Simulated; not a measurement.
# CdRu2Br2, a composed functional: a self-consistent calculation at fixed positions

Program: an electronic-structure code (development build), plane waves with its own PAW datasets. The cell is a known structure type with other elements put in, at an estimated volume. It was generated, and needn't be a real material.

## Input

Lengths are in Å, energies in eV and positions fractional. Keys for the starting density, mixing and convergence are left out.

```yaml
crystal:
  lattice:
    - [4.469175, 4.469175, 0.0]
    - [4.469175, -4.469175, 0.0]
    - [0.0, 0.0, -4.317589]
  atoms:
    - { symbol: Cd, position: [0.0, 0.0, 0.0] }
    - { symbol: Ru, position: [0.25, 0.75, 0.0] }
    - { symbol: Ru, position: [0.75, 0.25, 0.0] }
    - { symbol: Br, position: [0.233, 0.233, 0.5] }
    - { symbol: Br, position: [0.767, 0.767, 0.5] }
kpoints:
  mp_grid: { grid: [3, 3, 4], shift: [0.5, 0.5, 0.5] }
magnetization:
  spin_polarized: false
scf:
  occupations: { method: fermi_dirac }
  lower_state_search: "off"
hamiltonian:
  pseudopotentials: { kind: paw }
  xc: { exchange: rpbe, correlation: vwn5 }
basis:
  ecutwfc: 420
```

## Result

- Free energy: -25838.8844 eV per cell, -5167.7769 eV per atom (its zero depends on the PAW datasets)
- Energy extrapolated to zero smearing: -25838.5492 eV per cell
- Valence electrons: 66
- k-points at the start of the run: 8
- Spin: not polarised

Electrons near each atom are the smooth valence density's integral over a sphere (radii in Å: Cd 1.40, Ru 1.40, Br 1.40). The spheres may overlap, only waves up to 11 Å⁻¹ are summed, and the values aren't ionic charges.

| Atom | Electrons |
|---|---|
| Cd 1 | 19.33 |
| Ru 2 | 14.85 |
| Ru 3 | 14.85 |
| Br 4 | 6.00 |
| Br 5 | 6.00 |

Long-wave Fourier components of the smooth valence density, as its integral over the cell times exp(-iG·r), in electrons:

| h k l | d, Å | Re | Im |
|---|---|---|---|
| 0 1 0 | 6.320 | 19.3 | 0.00 |
| 1 0 0 | 6.320 | 19.3 | 0.00 |
| 1 1 0 | 4.469 | 32.1 | 0.00 |
| 1 -1 0 | 4.469 | 1.02 | 0.00 |
| 0 0 1 | 4.318 | 31.6 | 0.00 |
| 0 1 1 | 3.565 | 14.2 | 0.00 |
| 0 1 -1 | 3.565 | 14.2 | 0.00 |
| 1 0 1 | 3.565 | 14.2 | 0.00 |
| 1 0 -1 | 3.565 | 14.2 | 0.00 |
| 0 2 0 | 3.160 | -12.5 | 0.00 |
| 2 0 0 | 3.160 | -12.5 | 0.00 |
| 1 1 1 | 3.105 | 39.9 | 0.00 |
| 1 1 -1 | 3.105 | 39.9 | 0.00 |
| 1 -1 1 | 3.105 | -12.3 | 0.00 |

This state isn't known to be the ground state.
